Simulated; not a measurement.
# O6CoSbSr2, revPBE: a self-consistent calculation at fixed positions

Program: an electronic-structure code (development build), plane waves with its own PAW datasets. The cell is a known structure type with other elements put in, then strained and with its atoms displaced. It was generated, and needn't be a real material.

## Input

Lengths are in Å, energies in eV and positions fractional. Keys for the starting density, mixing and convergence are left out.

```yaml
crystal:
  lattice:
    - [0.015132, 5.539936, -0.011748]
    - [5.530766, 0.015132, 0.00373]
    - [2.770284, 2.78593, -3.958497]
  atoms:
    - { symbol: O, position: [0.231364, 0.288149, 0.015758] }
    - { symbol: O, position: [0.282484, 0.742285, 0.014951] }
    - { symbol: O, position: [0.812328, 0.746627, 0.957419] }
    - { symbol: O, position: [0.695832, 0.250553, 0.948897] }
    - { symbol: Co, position: [0.034397, 0.97598, 0.988182] }
    - { symbol: Sb, position: [0.489343, 0.520237, 0.996742] }
    - { symbol: Sr, position: [0.752264, 0.24317, 0.495173] }
    - { symbol: Sr, position: [0.259518, 0.774377, 0.490918] }
    - { symbol: O, position: [0.281478, 0.269926, 0.445936] }
    - { symbol: O, position: [0.763339, 0.739832, 0.49848] }
kpoints:
  mp_grid: { grid: [4, 4, 5], shift: [0.5, 0.5, 0.0] }
magnetization:
  spin_polarized: false
scf:
  occupations: { method: fermi_dirac }
  lower_state_search: "off"
hamiltonian:
  pseudopotentials: { kind: paw }
  xc: revpbe
basis:
  ecutwfc: 420
```

## Result

- Free energy: -22130.4857 eV per cell, -2213.0486 eV per atom (its zero depends on the PAW datasets)
- Energy extrapolated to zero smearing: -22130.4333 eV per cell
- Valence electrons: 88
- k-points at the start of the run: 40
- Spin: not polarised

Electrons near each atom are the smooth valence density's integral over a sphere (radii in Å: O 0.95, Co 1.39, Sb 1.40, Sr 1.40). The spheres may overlap, only waves up to 11 Å⁻¹ are summed, and the values aren't ionic charges.

| Atom | Electrons |
|---|---|
| O 1 | 5.80 |
| O 2 | 6.00 |
| O 3 | 5.74 |
| O 4 | 5.72 |
| Co 5 | 16.86 |
| Sb 6 | 15.36 |
| Sr 7 | 8.10 |
| Sr 8 | 8.10 |
| O 9 | 5.86 |
| O 10 | 5.72 |

Long-wave Fourier components of the smooth valence density, as its integral over the cell times exp(-iG·r), in electrons:

| h k l | d, Å | Re | Im |
|---|---|---|---|
| 1 0 1 | 4.546 | -2.06 | -3.97 |
| 0 1 0 | 4.535 | 1.78 | 3.60 |
| 0 1 1 | 4.529 | -0.36 | 4.59 |
| 1 0 0 | 4.528 | 1.83 | -4.29 |
| 0 0 1 | 3.954 | 22.2 | 0.93 |
| 1 1 1 | 3.925 | 21.4 | 3.91 |
| 1 -1 0 | 3.903 | 21.0 | -5.04 |
| 1 1 2 | 2.788 | 18.4 | 2.06 |
| 1 -1 1 | 2.784 | 20.4 | -2.46 |
| 1 1 0 | 2.783 | 20.1 | 2.29 |
| 1 -1 -1 | 2.772 | 17.7 | -1.70 |
| 2 0 1 | 2.770 | 22.1 | -4.10 |
| 0 2 1 | 2.765 | 19.7 | 2.61 |
| 1 0 2 | 2.384 | 0.42 | -2.59 |

This state isn't known to be the ground state.
